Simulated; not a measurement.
# Ni2H2Lu, PBE: a self-consistent calculation at fixed positions

Program: an electronic-structure code (development build), plane waves with its own PAW datasets. The cell is a known structure type with other elements put in, then strained and with its atoms displaced. It was generated, and needn't be a real material.

## Input

Lengths are in Å, energies in eV and positions fractional. Keys for the starting density, mixing and convergence are left out.

```yaml
crystal:
  lattice:
    - [3.728174, -0.013378, -0.035823]
    - [-1.875673, 3.292489, 0.084304]
    - [-0.036573, 0.078268, 3.743007]
  atoms:
    - { symbol: Ni, position: [0.284963, 0.670387, 0.5152] }
    - { symbol: Ni, position: [0.664303, 0.325154, 0.547767] }
    - { symbol: H, position: [0.657635, 0.379258, 0.996253] }
    - { symbol: H, position: [0.38455, 0.681573, 0.046403] }
    - { symbol: Lu, position: [0.962498, 0.042669, 0.970192] }
kpoints:
  mp_grid: { grid: [6, 6, 5], shift: [0.0, 0.5, 0.0] }
magnetization:
  spin_polarized: false
scf:
  occupations: { method: fermi_dirac }
  lower_state_search: "off"
hamiltonian:
  pseudopotentials: { kind: paw }
  xc: pbe
basis:
  ecutwfc: 420
```

## Result

- Free energy: -26443.3752 eV per cell, -5288.6750 eV per atom (its zero depends on the PAW datasets)
- Energy extrapolated to zero smearing: -26443.3227 eV per cell
- Valence electrons: 63
- k-points at the start of the run: 90
- Spin: not polarised

Electrons near each atom are the smooth valence density's integral over a sphere (radii in Å: Ni 1.38, H 0.66, Lu 1.40). The spheres may overlap, only waves up to 11 Å⁻¹ are summed, and the values aren't ionic charges.

| Atom | Electrons |
|---|---|
| Ni 1 | 18.44 |
| Ni 2 | 18.54 |
| H 3 | 0.70 |
| H 4 | 0.71 |
| Lu 5 | 23.28 |

Long-wave Fourier components of the smooth valence density, as its integral over the cell times exp(-iG·r), in electrons:

| h k l | d, Å | Re | Im |
|---|---|---|---|
| 0 0 1 | 3.740 | -8.67 | 9.27 |
| 0 1 0 | 3.284 | 3.40 | -4.84 |
| 1 -1 0 | 3.251 | -2.72 | 6.07 |
| 1 0 0 | 3.233 | 6.25 | 2.68 |
| 0 1 1 | 2.519 | 28.3 | -3.59 |
| 1 -1 -1 | 2.500 | 27.2 | 9.39 |
| 1 0 1 | 2.450 | 19.4 | 6.13 |
| 1 0 -1 | 2.442 | 24.8 | 4.66 |
| 0 1 -1 | 2.419 | 21.3 | -4.57 |
| 1 -1 1 | 2.410 | 28.7 | 8.51 |
| 1 -2 0 | 1.893 | 28.5 | 10.9 |
| 1 1 0 | 1.882 | 31.9 | 2.76 |
| 0 0 2 | 1.870 | 29.4 | -3.41 |
| 2 -1 0 | 1.864 | 27.1 | 13.3 |

This state isn't known to be the ground state.
